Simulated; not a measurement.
# Pb2I2F2, a composed functional: a self-consistent calculation at fixed positions

Program: an electronic-structure code (development build), plane waves with its own PAW datasets. The cell is strained, with displaced atoms. It was generated, and needn't be a real material.

## Input

Lengths are in Å, energies in eV and positions fractional. Keys for the starting density, mixing and convergence are left out.

```yaml
crystal:
  lattice:
    - [4.104937, 0.071103, 0.106752]
    - [0.071103, 4.014054, 0.065023]
    - [0.221697, 0.135037, 8.499064]
  atoms:
    - { symbol: Pb, position: [0.243308, 0.246764, 0.132821] }
    - { symbol: Pb, position: [0.771278, 0.734574, 0.839677] }
    - { symbol: I, position: [0.250053, 0.216876, 0.661527] }
    - { symbol: I, position: [0.770237, 0.815007, 0.311989] }
    - { symbol: F, position: [0.740407, 0.24044, 0.01524] }
    - { symbol: F, position: [0.219909, 0.724416, 0.018854] }
kpoints:
  mp_grid: { grid: [3, 3, 1], shift: [0, 0, 0] }
magnetization:
  spin_polarized: false
scf:
  occupations: { method: methfessel_paxton, width: 0.0443 }
hamiltonian:
  pseudopotentials: { kind: paw }
  xc:
    exchange: hjs_pbesol
    correlation: pbesol
    exx: { coeff: 0.195, omega: 0.204 }
basis:
  ecutwfc: 420
```

## Result

The hybrid ran on the mesh above. Its free energy and density were then corrected to a 5×5×2 mesh, by adding the change that a PBEsol run showed between the two meshes.

- Free energy: -40087.8623 eV per cell, -6681.3104 eV per atom (its zero depends on the PAW datasets)
- Valence electrons: 76
- k-points at the start of the run: 5
- Spin: not polarised

Electrons near each atom are the smooth valence density's integral over a sphere (radii in Å: Pb 1.40, I 1.40, F 0.96). The spheres may overlap, only waves up to 11 Å⁻¹ are summed, and the values aren't ionic charges.

| Atom | Electrons |
|---|---|
| Pb 1 | 12.06 |
| Pb 2 | 11.83 |
| I 3 | 15.12 |
| I 4 | 15.19 |
| F 5 | 6.76 |
| F 6 | 6.78 |

Long-wave Fourier components of the smooth valence density, as its integral over the cell times exp(-iG·r), in electrons:

| h k l | d, Å | Re | Im |
|---|---|---|---|
| 0 0 1 | 8.487 | 14.4 | -1.46 |
| 0 0 2 | 4.244 | -7.97 | -5.99 |
| 1 0 0 | 4.099 | 4.07 | -0.06 |
| 0 1 0 | 4.011 | 6.22 | -0.86 |
| 1 0 1 | 3.767 | 7.92 | -0.20 |
| 0 1 1 | 3.670 | 1.96 | -2.47 |
| 1 0 -1 | 3.619 | -5.68 | 1.35 |
| 0 1 -1 | 3.584 | -9.81 | 3.60 |
| 1 0 2 | 3.027 | -31.4 | -3.66 |
| 0 1 2 | 2.961 | -32.9 | -4.41 |
| 1 1 0 | 2.916 | -22.1 | 5.28 |
| 1 0 -2 | 2.876 | 28.5 | -5.95 |
| 0 1 -2 | 2.871 | 24.1 | -4.82 |
| 0 0 3 | 2.829 | 15.7 | -2.07 |

This state isn't known to be the ground state.
